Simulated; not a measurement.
# I2K2F8, r2SCAN: a self-consistent calculation at fixed positions

Program: an electronic-structure code (development build), plane waves with its own PAW datasets. The cell is a known structure type with other elements put in, at an estimated volume. It was generated, and needn't be a real material.

## Input

Lengths are in Å, energies in eV and positions fractional. Keys for the starting density, mixing and convergence are left out.

```yaml
crystal:
  lattice:
    - [0.0, 6.250417, 0.0]
    - [6.250417, 0.0, 0.0]
    - [3.125208, 3.125208, -5.661792]
  atoms:
    - { symbol: I, position: [0.5, 0.0, 0.0] }
    - { symbol: I, position: [0.0, 0.5, 0.0] }
    - { symbol: K, position: [0.75, 0.75, 0.5] }
    - { symbol: K, position: [0.25, 0.25, 0.5] }
    - { symbol: F, position: [0.53397, 0.03397, 0.24222] }
    - { symbol: F, position: [0.03397, 0.22381, 0.24222] }
    - { symbol: F, position: [0.22381, 0.72381, 0.24222] }
    - { symbol: F, position: [0.72381, 0.53397, 0.24222] }
    - { symbol: F, position: [0.96603, 0.77619, 0.75778] }
    - { symbol: F, position: [0.46603, 0.96603, 0.75778] }
    - { symbol: F, position: [0.27619, 0.46603, 0.75778] }
    - { symbol: F, position: [0.77619, 0.27619, 0.75778] }
kpoints:
  mp_grid: { grid: [4, 4, 3], shift: [0.0, 0.0, 0.5] }
magnetization:
  spin_polarized: false
scf:
  occupations: { method: methfessel_paxton, width: 0.0129 }
  lower_state_search: "off"
hamiltonian:
  pseudopotentials: { kind: paw }
  xc: r2scan
basis:
  ecutwfc: 500
```

## Result

- Free energy: -24619.4827 eV per cell, -2051.6236 eV per atom (its zero depends on the PAW datasets)
- Energy extrapolated to zero smearing: -24619.4827 eV per cell
- Valence electrons: 108
- k-points at the start of the run: 17
- Spin: not polarised

Electrons near each atom are the smooth valence density's integral over a sphere (radii in Å: I 1.40, K 1.40, F 0.96). The spheres may overlap, only waves up to 11 Å⁻¹ are summed, and the values aren't ionic charges.

| Atom | Electrons |
|---|---|
| I 1 | 15.60 |
| I 2 | 15.60 |
| K 3 | 7.81 |
| K 4 | 7.81 |
| F 5 | 6.77 |
| F 6 | 6.77 |
| F 7 | 6.77 |
| F 8 | 6.77 |
| F 9 | 6.77 |
| F 10 | 6.77 |
| F 11 | 6.77 |
| F 12 | 6.77 |

Long-wave Fourier components of the smooth valence density, as the integral over the cell of the density times exp(-iG·r), in electrons:

| h k l | d, Å | Re | Im |
|---|---|---|---|
| 0 0 1 | 5.662 | 16.1 | 0.00 |
| 1 1 1 | 4.420 | -28.2 | 0.00 |
| 1 -1 0 | 4.420 | -28.2 | 0.00 |
| 1 1 0 | 3.484 | -34.3 | 0.00 |
| 1 1 2 | 3.484 | -34.3 | 0.00 |
| 1 -1 1 | 3.484 | -34.3 | 0.00 |
| 1 -1 -1 | 3.484 | -34.3 | 0.00 |
| 0 2 1 | 3.125 | 14.1 | 0.00 |
| 2 0 1 | 3.125 | 14.1 | 0.00 |
| 0 0 2 | 2.831 | -13.5 | 0.00 |
| 0 2 0 | 2.736 | 8.08 | 0.00 |
| 0 2 2 | 2.736 | 8.08 | 0.00 |
| 2 0 0 | 2.736 | 8.08 | 0.00 |
| 2 0 2 | 2.736 | 8.08 | 0.00 |

This state isn't known to be the ground state.
